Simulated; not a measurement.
# Re2Li4O6, a composed functional: a self-consistent calculation at fixed positions

Program: an electronic-structure code (development build), plane waves with its own PAW datasets. The cell matches entry 1529747 of the Crystallography Open Database, at 0.981 times its volume per atom.

## Input

Lengths are in Å, energies in eV and positions fractional. Keys for the starting density, mixing and convergence are left out.

```yaml
crystal:
  lattice:
    - [2.46942935, 1.42572276, 4.89735962]
    - [-2.46942935, 1.42572276, 4.89735962]
    - [0.0, -2.85145545, 4.89735962]
  atoms:
    - { symbol: Re, position: [0.0, 0.0, 0.0] }
    - { symbol: Re, position: [0.5, 0.5, 0.5] }
    - { symbol: Li, position: [0.312, 0.312, 0.312] }
    - { symbol: Li, position: [0.812, 0.812, 0.812] }
    - { symbol: Li, position: [0.169, 0.169, 0.169] }
    - { symbol: Li, position: [0.669, 0.669, 0.669] }
    - { symbol: O, position: [0.8971, 0.6051, 0.2631] }
    - { symbol: O, position: [0.2631, 0.8971, 0.6051] }
    - { symbol: O, position: [0.6051, 0.2631, 0.8971] }
    - { symbol: O, position: [0.7631, 0.1051, 0.3971] }
    - { symbol: O, position: [0.1051, 0.3971, 0.7631] }
    - { symbol: O, position: [0.3971, 0.7631, 0.1051] }
kpoints:
  mp_grid: { grid: [5, 5, 5], shift: [0.0, 0.0, 0.0] }
magnetization:
  spin_polarized: false
scf:
  occupations: { method: tetrahedron }
  lower_state_search: "off"
hamiltonian:
  pseudopotentials: { kind: paw }
  xc: { exchange: rpw86, correlation: pbe }
basis:
  ecutwfc: 420
```

## Result

- Free energy: -26153.1414 eV per cell, -2179.4285 eV per atom (its zero depends on the PAW datasets)
- Valence electrons: 78
- k-points at the start of the run: 19
- Spin: not polarised

Electrons near each atom are the smooth valence density's integral over a sphere (radii in Å: Re 1.40, Li 1.40, O 0.95). The spheres may overlap, only waves up to 11 Å⁻¹ are summed, and the values aren't ionic charges.

| Atom | Electrons |
|---|---|
| Re 1 | 14.18 |
| Re 2 | 14.18 |
| Li 3 | 3.85 |
| Li 4 | 3.85 |
| Li 5 | 4.00 |
| Li 6 | 4.00 |
| O 7 | 5.80 |
| O 8 | 5.80 |
| O 9 | 5.80 |
| O 10 | 5.80 |
| O 11 | 5.80 |
| O 12 | 5.80 |

Long-wave Fourier components of the smooth valence density, as its integral over the cell times exp(-iG·r), in electrons:

| h k l | d, Å | Re | Im |
|---|---|---|---|
| 1 1 0 | 3.696 | 16.4 | -1.60 |
| 0 1 1 | 3.696 | 16.4 | -1.60 |
| 1 0 1 | 3.696 | 16.4 | -1.60 |
| 1 2 1 | 2.787 | 11.5 | -0.85 |
| 1 1 2 | 2.787 | 11.5 | -0.85 |
| 2 1 1 | 2.787 | 11.5 | -0.85 |
| 0 1 -1 | 2.469 | 8.26 | 0.00 |
| 1 0 -1 | 2.469 | 8.26 | 0.00 |
| 1 -1 0 | 2.469 | 8.26 | 0.00 |
| 2 2 2 | 2.449 | -4.17 | 6.69 |
| 1 2 0 | 2.205 | 17.4 | -1.69 |
| 0 1 2 | 2.205 | 17.4 | -1.69 |
| 2 1 0 | 2.205 | -17.4 | 1.69 |
| 0 2 1 | 2.205 | -17.4 | 1.69 |

This state isn't known to be the ground state.
